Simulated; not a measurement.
# VN, HSE06: a self-consistent calculation at fixed positions

Program: an electronic-structure code (development build), plane waves with its own PAW datasets. The cell is a known structure type with other elements put in, at an estimated volume. It was generated, and needn't be a real material.

## Input

Lengths are in Å, energies in eV and positions fractional. Keys for the starting density, mixing and convergence are left out.

```yaml
crystal:
  lattice:
    - [0.0, 2.071944, 2.071944]
    - [2.071944, 0.0, 2.071944]
    - [2.071944, 2.071944, 0.0]
  atoms:
    - { symbol: V, position: [0.0, 0.0, 0.0], spin: 2.0 }
    - { symbol: "N", position: [0.5, 0.5, 0.5] }
kpoints:
  mp_grid: { grid: [7, 7, 7], shift: [0, 0, 0] }
magnetization:
  spin_polarized: true
scf:
  occupations: { method: gaussian, width: 0.2685 }
hamiltonian:
  pseudopotentials: { kind: paw }
  xc: hse06
basis:
  ecutwfc: 420
```

## Result

- Free energy: -3297.0686 eV per cell, -1648.5343 eV per atom (its zero depends on the PAW datasets)
- Energy extrapolated to zero smearing: -3297.0555 eV per cell
- Valence electrons: 18
- k-points at the start of the run: 20
- Spin: collinear
- Total spin moment of the cell: about 1.8 μB

Electrons near each atom are the smooth valence density's integral over a sphere (radii in Å: V 1.40, N 1.02). The spheres may overlap, only waves up to 11 Å⁻¹ are summed, and the values aren't ionic charges. The spin moments are the program's own, from other spheres that don't overlap.

| Atom | Electrons | Spin moment, μB |
|---|---|---|
| V 1 | 12.95 | 1.43 |
| N 2 | 5.14 | 0.04 |

Long-wave Fourier components of the smooth valence density, as its integral over the cell times exp(-iG·r), in electrons:

| h k l | d, Å | Re | Im |
|---|---|---|---|
| 0 0 1 | 2.393 | 4.13 | 0.00 |
| 0 1 0 | 2.393 | 4.13 | 0.00 |
| 1 0 0 | 2.393 | 4.12 | 0.00 |
| 1 1 1 | 2.393 | 4.18 | 0.00 |
| 0 1 1 | 2.072 | 8.18 | 0.00 |
| 1 0 1 | 2.072 | 8.18 | 0.00 |
| 1 1 0 | 2.072 | 8.18 | 0.00 |
| 0 1 -1 | 1.465 | 4.44 | 0.00 |
| 1 0 -1 | 1.465 | 4.44 | 0.00 |
| 1 1 2 | 1.465 | 4.63 | 0.00 |
| 1 2 1 | 1.465 | 4.63 | 0.00 |
| 1 -1 0 | 1.465 | 4.44 | 0.00 |
| 2 1 1 | 1.465 | 4.63 | 0.00 |
| 0 1 2 | 1.249 | 2.03 | 0.00 |

This state isn't known to be the ground state. A hybrid can settle in a wrong state on a partly filled d or f shell, so these values are doubtful.
